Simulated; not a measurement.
# Nb2O4Na2, r2SCAN with spin-orbit coupling: a self-consistent calculation at fixed positions

Program: an electronic-structure code (development build), plane waves with its own PAW datasets. The cell is strained, with displaced atoms. It was generated, and needn't be a real material.

## Input

Lengths are in Å, energies in eV and positions fractional. Keys for the starting density, mixing and convergence are left out.

```yaml
crystal:
  lattice:
    - [3.067854, 0.046603, 0.020089]
    - [-1.493568, 2.537834, 0.012296]
    - [0.07918, 0.101678, 12.098145]
  atoms:
    - { symbol: Nb, position: [0.731762, 0.393153, 0.253251], spin: 1, spin_axis: [0.00654, 0.0084, 0.99994] }
    - { symbol: Nb, position: [0.31602, 0.696685, 0.73714], spin: 1, spin_axis: [0.00654, 0.0084, 0.99994] }
    - { symbol: O, position: [0.366201, 0.656614, 0.140081] }
    - { symbol: O, position: [0.641161, 0.302847, 0.646509] }
    - { symbol: O, position: [0.320073, 0.650729, 0.356061] }
    - { symbol: O, position: [0.731798, 0.421888, 0.856366] }
    - { symbol: Na, position: [0.984767, 0.976516, 6.0e-05] }
    - { symbol: Na, position: [0.976263, 0.997221, 0.506231] }
kpoints:
  mp_grid: { grid: [7, 7, 2], shift: [0.5, 0.0, 0.0] }
magnetization:
  noncollinear: true
  spin_orbit: true
scf:
  occupations: { method: fermi_dirac }
hamiltonian:
  pseudopotentials: { kind: paw_fr }
  xc: r2scan
basis:
  ecutwfc: 500
```

## Result

- Free energy: -14375.2691 eV per cell, -1796.9086 eV per atom (its zero depends on the PAW datasets)
- Energy extrapolated to zero smearing: -14375.2686 eV per cell
- Valence electrons: 68
- k-points at the start of the run: 98
- Spin: spinor wavefunctions, with every site's spin moment under 0.01 μB

Electrons near each atom are the smooth valence density's integral over a sphere (radii in Å: Nb 1.40, O 0.95, Na 1.40). The spheres may overlap, only waves up to 11 Å⁻¹ are summed, and the values aren't ionic charges.

| Atom | Electrons |
|---|---|
| Nb 1 | 11.58 |
| Nb 2 | 11.81 |
| O 3 | 5.71 |
| O 4 | 5.88 |
| O 5 | 5.77 |
| O 6 | 5.68 |
| Na 7 | 8.41 |
| Na 8 | 8.40 |

Long-wave Fourier components of the smooth valence density, as the integral over the cell of the density times exp(-iG·r), in electrons:

| h k l | d, Å | Re | Im |
|---|---|---|---|
| 0 0 1 | 12.096 | -1.00 | 0.44 |
| 0 0 2 | 6.048 | -10.4 | -1.89 |
| 0 0 3 | 4.032 | 2.95 | 0.54 |
| 0 0 4 | 3.024 | 10.3 | 0.48 |
| 1 0 0 | 2.667 | 2.06 | 2.48 |
| 1 0 1 | 2.616 | 0.74 | 0.57 |
| 1 -1 0 | 2.596 | -1.10 | -0.16 |
| 1 0 -1 | 2.594 | 1.05 | 1.26 |
| 0 1 0 | 2.560 | -3.00 | 3.69 |
| 1 -1 1 | 2.539 | 4.25 | -2.68 |
| 1 -1 -1 | 2.537 | -1.49 | 0.12 |
| 0 1 1 | 2.513 | -0.17 | 4.12 |
| 0 1 -1 | 2.496 | -2.17 | -0.71 |
| 1 0 2 | 2.458 | 15.0 | 3.44 |

This state isn't known to be the ground state.
